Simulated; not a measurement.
# NdFe2Al4, r2SCAN: a self-consistent calculation at fixed positions

Program: an electronic-structure code (development build), plane waves with its own PAW datasets. The cell is a known structure type with other elements put in, at an estimated volume. It was generated, and needn't be a real material.

## Input

Lengths are in Å, energies in eV and positions fractional. Keys for the starting density, mixing and convergence are left out.

```yaml
crystal:
  lattice:
    - [3.902904, 0.0, 0.0]
    - [-1.951452, 3.380017, 0.0]
    - [-1.951452, 1.126668, 9.433991]
  atoms:
    - { symbol: Nd, position: [0.0, 0.0, 0.0] }
    - { symbol: Fe, position: [0.215, 0.785, 0.645] }
    - { symbol: Fe, position: [0.785, 0.215, 0.355] }
    - { symbol: Al, position: [0.2925, 0.7075, 0.8775] }
    - { symbol: Al, position: [0.7075, 0.2925, 0.1225] }
    - { symbol: Al, position: [0.1292, 0.8708, 0.3876] }
    - { symbol: Al, position: [0.8708, 0.1292, 0.6124] }
kpoints:
  mp_grid: { grid: [5, 5, 2], shift: [0.0, 0.0, 0.5] }
magnetization:
  spin_polarized: false
scf:
  occupations: { method: fermi_dirac }
  lower_state_search: standard
hamiltonian:
  pseudopotentials: { kind: paw }
  xc: r2scan
basis:
  ecutwfc: 500
```

## Result

- Free energy: -18466.6673 eV per cell, -2638.0953 eV per atom (its zero depends on the PAW datasets)
- Energy extrapolated to zero smearing: -18466.4582 eV per cell
- Valence electrons: 58
- k-points at the start of the run: 15
- Spin: not polarised

Electrons near each atom are the smooth valence density's integral over a sphere (radii in Å: Nd 1.40, Fe 1.40, Al 1.40). The spheres may overlap, only waves up to 11 Å⁻¹ are summed, and the values aren't ionic charges.

| Atom | Electrons |
|---|---|
| Nd 1 | 12.18 |
| Fe 2 | 16.02 |
| Fe 3 | 16.02 |
| Al 4 | 2.64 |
| Al 5 | 2.64 |
| Al 6 | 2.48 |
| Al 7 | 2.48 |

Long-wave Fourier components of the smooth valence density, as its integral over the cell times exp(-iG·r), in electrons:

| h k l | d, Å | Re | Im |
|---|---|---|---|
| 0 0 1 | 9.434 | -6.30 | 0.00 |
| 0 0 2 | 4.717 | 3.72 | 0.00 |
| 1 -1 -1 | 3.356 | 13.3 | 0.00 |
| 0 1 0 | 3.356 | 13.3 | 0.00 |
| 1 0 0 | 3.356 | 13.3 | 0.00 |
| 0 1 1 | 3.288 | -16.0 | 0.00 |
| 1 0 -1 | 3.288 | -16.0 | 0.00 |
| 1 -1 0 | 3.288 | -16.0 | 0.00 |
| 0 0 3 | 3.145 | 28.7 | 0.00 |
| 0 1 -1 | 3.050 | 20.8 | 0.00 |
| 1 0 1 | 3.050 | 20.8 | 0.00 |
| 1 -1 -2 | 3.050 | 20.8 | 0.00 |
| 0 1 2 | 2.902 | 24.9 | 0.00 |
| 1 0 -2 | 2.902 | 24.9 | 0.00 |

This state isn't known to be the ground state.
